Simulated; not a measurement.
# Zn3Zr, a composed functional: a self-consistent calculation at fixed positions

Program: an electronic-structure code (development build), plane waves with its own PAW datasets. The cell is a known structure type with other elements put in, at an estimated volume. It was generated, and needn't be a real material.

## Input

Lengths are in Å, energies in eV and positions fractional. Keys for the starting density, mixing and convergence are left out.

```yaml
crystal:
  lattice:
    - [3.925005, 0.0, 0.0]
    - [0.0, 3.925005, 0.0]
    - [0.0, 0.0, 3.828905]
  atoms:
    - { symbol: Zn, position: [0.0, 0.5, 0.5] }
    - { symbol: Zn, position: [0.5, 0.0, 0.5] }
    - { symbol: Zn, position: [0.5, 0.5, 0.0] }
    - { symbol: Zr, position: [0.0, 0.0, 0.0] }
kpoints:
  mp_grid: { grid: [5, 5, 5], shift: [0.0, 0.0, 0.0] }
magnetization:
  spin_polarized: false
scf:
  occupations: { method: fermi_dirac, width: 0.0623 }
  lower_state_search: "off"
hamiltonian:
  pseudopotentials: { kind: paw }
  xc: { exchange: r2scan, correlation: pbe }
basis:
  ecutwfc: 500
```

## Result

- Free energy: -14170.5257 eV per cell, -3542.6314 eV per atom (its zero depends on the PAW datasets)
- Energy extrapolated to zero smearing: -14170.5104 eV per cell
- Valence electrons: 48
- k-points at the start of the run: 18
- Spin: not polarised

Electrons near each atom are the smooth valence density's integral over a sphere (radii in Å: Zn 1.40, Zr 1.40). The spheres may overlap, only waves up to 11 Å⁻¹ are summed, and the values aren't ionic charges.

| Atom | Electrons |
|---|---|
| Zn 1 | 11.60 |
| Zn 2 | 11.60 |
| Zn 3 | 11.62 |
| Zr 4 | 10.20 |

Long-wave Fourier components of the smooth valence density, as the integral over the cell of the density times exp(-iG·r), in electrons:

| h k l | d, Å | Re | Im |
|---|---|---|---|
| 0 1 0 | 3.925 | -1.85 | 0.00 |
| 1 0 0 | 3.925 | -1.85 | 0.00 |
| 0 0 1 | 3.829 | -1.93 | 0.00 |
| 1 1 0 | 2.775 | -2.77 | 0.00 |
| 1 -1 0 | 2.775 | -2.77 | 0.00 |
| 0 1 1 | 2.741 | -2.81 | 0.00 |
| 0 1 -1 | 2.741 | -2.81 | 0.00 |
| 1 0 1 | 2.741 | -2.81 | 0.00 |
| 1 0 -1 | 2.741 | -2.81 | 0.00 |
| 1 1 1 | 2.247 | 24.8 | 0.00 |
| 1 1 -1 | 2.247 | 24.8 | 0.00 |
| 1 -1 1 | 2.247 | 24.8 | 0.00 |
| 1 -1 -1 | 2.247 | 24.8 | 0.00 |
| 0 2 0 | 1.962 | 21.8 | 0.00 |

This state isn't known to be the ground state.
